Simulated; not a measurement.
# TbHg, r2SCAN: a self-consistent calculation at fixed positions

Program: an electronic-structure code (development build), plane waves with its own PAW datasets. The cell is a known structure type with other elements put in, then strained and with its atoms displaced. It was generated, and needn't be a real material.

## Input

Lengths are in Å, energies in eV and positions fractional. Keys for the starting density, mixing and convergence are left out.

```yaml
crystal:
  lattice:
    - [3.751872, 0.053246, -0.030785]
    - [0.053246, 3.808826, -0.026956]
    - [-0.030785, -0.026956, 3.713526]
  atoms:
    - { symbol: Tb, position: [0.005454, 0.986855, 0.026101] }
    - { symbol: Hg, position: [0.54018, 0.486225, 0.446616] }
kpoints:
  mp_grid: { grid: [5, 5, 5], shift: [0.5, 0.5, 0.0] }
magnetization:
  spin_polarized: false
scf:
  occupations: { method: fermi_dirac, width: 0.0787 }
  lower_state_search: standard
hamiltonian:
  pseudopotentials: { kind: paw }
  xc: r2scan
basis:
  ecutwfc: 500
```

## Result

- Free energy: -23780.3092 eV per cell, -11890.1546 eV per atom (its zero depends on the PAW datasets)
- Energy extrapolated to zero smearing: -23780.2582 eV per cell
- Valence electrons: 39
- k-points at the start of the run: 63
- Spin: not polarised

Electrons near each atom are the smooth valence density's integral over a sphere (radii in Å: Tb 1.40, Hg 1.40). The spheres may overlap, only waves up to 11 Å⁻¹ are summed, and the values aren't ionic charges.

| Atom | Electrons |
|---|---|
| Tb 1 | 16.77 |
| Hg 2 | 18.71 |

Long-wave Fourier components of the smooth valence density, as its integral over the cell times exp(-iG·r), in electrons:

| h k l | d, Å | Re | Im |
|---|---|---|---|
| 0 1 0 | 3.807 | -1.28 | -0.17 |
| 1 0 0 | 3.750 | -0.82 | 3.22 |
| 0 0 1 | 3.713 | -0.64 | -7.02 |
| 1 1 0 | 2.710 | 21.9 | -1.36 |
| 0 1 -1 | 2.677 | 21.1 | -0.19 |
| 1 0 -1 | 2.660 | 19.7 | -4.84 |
| 0 1 1 | 2.640 | 20.5 | 3.69 |
| 1 -1 0 | 2.635 | 20.8 | -4.89 |
| 1 0 1 | 2.618 | 21.1 | -1.12 |
| 1 1 -1 | 2.212 | 0.86 | 6.15 |
| 1 1 1 | 2.167 | 0.06 | -2.46 |
| 1 -1 -1 | 2.151 | 1.89 | 5.74 |
| 1 -1 1 | 2.147 | -0.32 | -2.34 |
| 0 2 0 | 1.904 | 14.1 | 2.41 |

This state isn't known to be the ground state.
